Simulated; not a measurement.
# Mg2In4S8, r2SCAN: a self-consistent calculation at fixed positions

Program: an electronic-structure code (development build), plane waves with its own PAW datasets. The cell is strained, with displaced atoms. It was generated, and needn't be a real material.

## Input

Lengths are in Å, energies in eV and positions fractional. Keys for the starting density, mixing and convergence are left out.

```yaml
crystal:
  lattice:
    - [-0.010324, 5.384315, 5.38281]
    - [5.34161, 0.014532, 5.357955]
    - [5.369429, 5.387278, -0.013287]
  atoms:
    - { symbol: Mg, position: [0.00742, 0.017746, 0.987131] }
    - { symbol: Mg, position: [0.248963, 0.246219, 0.246669] }
    - { symbol: In, position: [0.603672, 0.624588, 0.644165] }
    - { symbol: In, position: [0.134833, 0.587761, 0.637073] }
    - { symbol: In, position: [0.61415, 0.59384, 0.144053] }
    - { symbol: In, position: [0.609407, 0.137598, 0.60766] }
    - { symbol: S, position: [0.384696, 0.408285, 0.401326] }
    - { symbol: S, position: [0.395405, 0.880261, 0.838697] }
    - { symbol: S, position: [0.382137, 0.361752, 0.868001] }
    - { symbol: S, position: [0.892367, 0.40598, 0.88595] }
    - { symbol: S, position: [0.884837, 0.375303, 0.403935] }
    - { symbol: S, position: [0.86327, 0.851, 0.903336] }
    - { symbol: S, position: [0.377949, 0.822477, 0.441114] }
    - { symbol: S, position: [0.88255, 0.847879, 0.405388] }
kpoints:
  mp_grid: { grid: [3, 3, 3], shift: [0.5, 0.5, 0.5] }
magnetization:
  spin_polarized: false
scf:
  occupations: { method: fermi_dirac }
  lower_state_search: "off"
hamiltonian:
  pseudopotentials: { kind: paw }
  xc: r2scan
basis:
  ecutwfc: 500
```

## Result

- Free energy: -33557.6199 eV per cell, -2396.9729 eV per atom (its zero depends on the PAW datasets)
- Energy extrapolated to zero smearing: -33557.6198 eV per cell
- Valence electrons: 120
- k-points at the start of the run: 14
- Spin: not polarised

Electrons near each atom are the smooth valence density's integral over a sphere (radii in Å: Mg 1.40, In 1.40, S 1.32). The spheres may overlap, only waves up to 11 Å⁻¹ are summed, and the values aren't ionic charges.

| Atom | Electrons |
|---|---|
| Mg 1 | 9.00 |
| Mg 2 | 9.00 |
| In 3 | 11.53 |
| In 4 | 11.70 |
| In 5 | 11.47 |
| In 6 | 11.43 |
| S 7 | 5.73 |
| S 8 | 5.47 |
| S 9 | 5.47 |
| S 10 | 5.55 |
| S 11 | 5.38 |
| S 12 | 5.30 |
| S 13 | 5.49 |
| S 14 | 5.36 |

Long-wave Fourier components of the smooth valence density, as the integral over the cell of the density times exp(-iG·r), in electrons:

| h k l | d, Å | Re | Im |
|---|---|---|---|
| 0 0 1 | 6.220 | -9.90 | 11.0 |
| 1 0 0 | 6.215 | -9.62 | 4.00 |
| 1 1 1 | 6.199 | -7.02 | -11.3 |
| 0 1 0 | 6.177 | -13.5 | 4.86 |
| 1 0 1 | 5.378 | 6.90 | -0.29 |
| 1 1 0 | 5.377 | 0.48 | -1.12 |
| 0 1 1 | 5.361 | 0.02 | -0.72 |
| 1 0 -1 | 3.810 | 15.1 | 2.53 |
| 2 1 1 | 3.807 | 15.2 | 2.00 |
| 1 1 2 | 3.803 | 14.7 | 2.80 |
| 0 1 -1 | 3.799 | 16.2 | -1.51 |
| 1 -1 0 | 3.791 | 15.7 | 2.02 |
| 1 2 1 | 3.783 | 15.6 | 7.21 |
| 2 1 0 | 3.249 | 11.7 | 17.2 |

This state isn't known to be the ground state.
